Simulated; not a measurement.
# O4Cu2Sr2, PBE: a self-consistent calculation at fixed positions

Program: an electronic-structure code (development build), plane waves with its own PAW datasets. The cell is strained, with displaced atoms. It was generated, and needn't be a real material.

## Input

Lengths are in Å, energies in eV and positions fractional. Keys for the starting density, mixing and convergence are left out.

```yaml
crystal:
  lattice:
    - [3.563143, -0.01563, 0.067879]
    - [1.817276, -8.23317, -0.241594]
    - [-0.073808, -0.131156, -4.009184]
  atoms:
    - { symbol: O, position: [0.950439, 0.126533, 0.743317] }
    - { symbol: O, position: [0.076736, 0.885809, 0.280104] }
    - { symbol: O, position: [0.221946, 0.651551, 0.754666] }
    - { symbol: O, position: [0.853379, 0.363415, 0.194007] }
    - { symbol: Cu, position: [0.001048, 0.867938, 0.734098] }
    - { symbol: Cu, position: [0.989655, 0.084382, 0.277209] }
    - { symbol: Sr, position: [0.344148, 0.398891, 0.697403] }
    - { symbol: Sr, position: [0.721058, 0.625062, 0.250365] }
kpoints:
  mp_grid: { grid: [5, 3, 5], shift: [0.0, 0.5, 0.5] }
magnetization:
  spin_polarized: true
  magnetic_field: 7.56
scf:
  occupations: { method: fermi_dirac, width: 0.0789 }
hamiltonian:
  pseudopotentials: { kind: paw }
  xc: pbe
basis:
  ecutwfc: 420
```

## Result

- Free energy: -22608.2570 eV per cell, -2826.0321 eV per atom (its zero depends on the PAW datasets)
- Energy extrapolated to zero smearing: -22608.2332 eV per cell
- Valence electrons: 82
- k-points at the start of the run: 38
- Spin: collinear
- Total spin moment of the cell: about 0.3 μB

Electrons near each atom are the smooth valence density's integral over a sphere (radii in Å: O 0.95, Cu 1.40, Sr 1.40). The spheres may overlap, only waves up to 11 Å⁻¹ are summed, and the values aren't ionic charges. The spin moments are the program's own, from other spheres that don't overlap.

| Atom | Electrons | Spin moment, μB |
|---|---|---|
| O 1 | 5.55 | 0.03 |
| O 2 | 5.79 | 0.04 |
| O 3 | 5.74 | 0.02 |
| O 4 | 5.62 | 0.00 |
| Cu 5 | 19.13 | 0.12 |
| Cu 6 | 19.47 | 0.03 |
| Sr 7 | 8.29 | 0.00 |
| Sr 8 | 8.27 | 0.00 |

Long-wave Fourier components of the smooth valence density, as its integral over the cell times exp(-iG·r), in electrons:

| h k l | d, Å | Re | Im |
|---|---|---|---|
| 0 1 0 | 8.212 | 16.0 | 5.15 |
| 0 2 0 | 4.106 | 6.42 | 1.95 |
| 0 0 1 | 4.000 | -5.56 | 0.29 |
| 0 1 1 | 3.694 | -16.8 | -3.46 |
| 0 1 -1 | 3.506 | 8.90 | 2.62 |
| 1 1 0 | 3.488 | 34.3 | 2.92 |
| 1 0 0 | 3.473 | 39.3 | 0.04 |
| 1 2 0 | 3.000 | 9.53 | 1.80 |
| 1 -1 0 | 2.971 | 24.6 | -2.26 |
| 0 2 1 | 2.965 | -19.8 | -8.42 |
| 0 2 -1 | 2.775 | 15.5 | 8.37 |
| 0 3 0 | 2.737 | -4.68 | -6.98 |
| 1 0 -1 | 2.691 | -15.3 | 4.83 |
| 1 1 -1 | 2.659 | 23.6 | -3.85 |

This state isn't known to be the ground state.
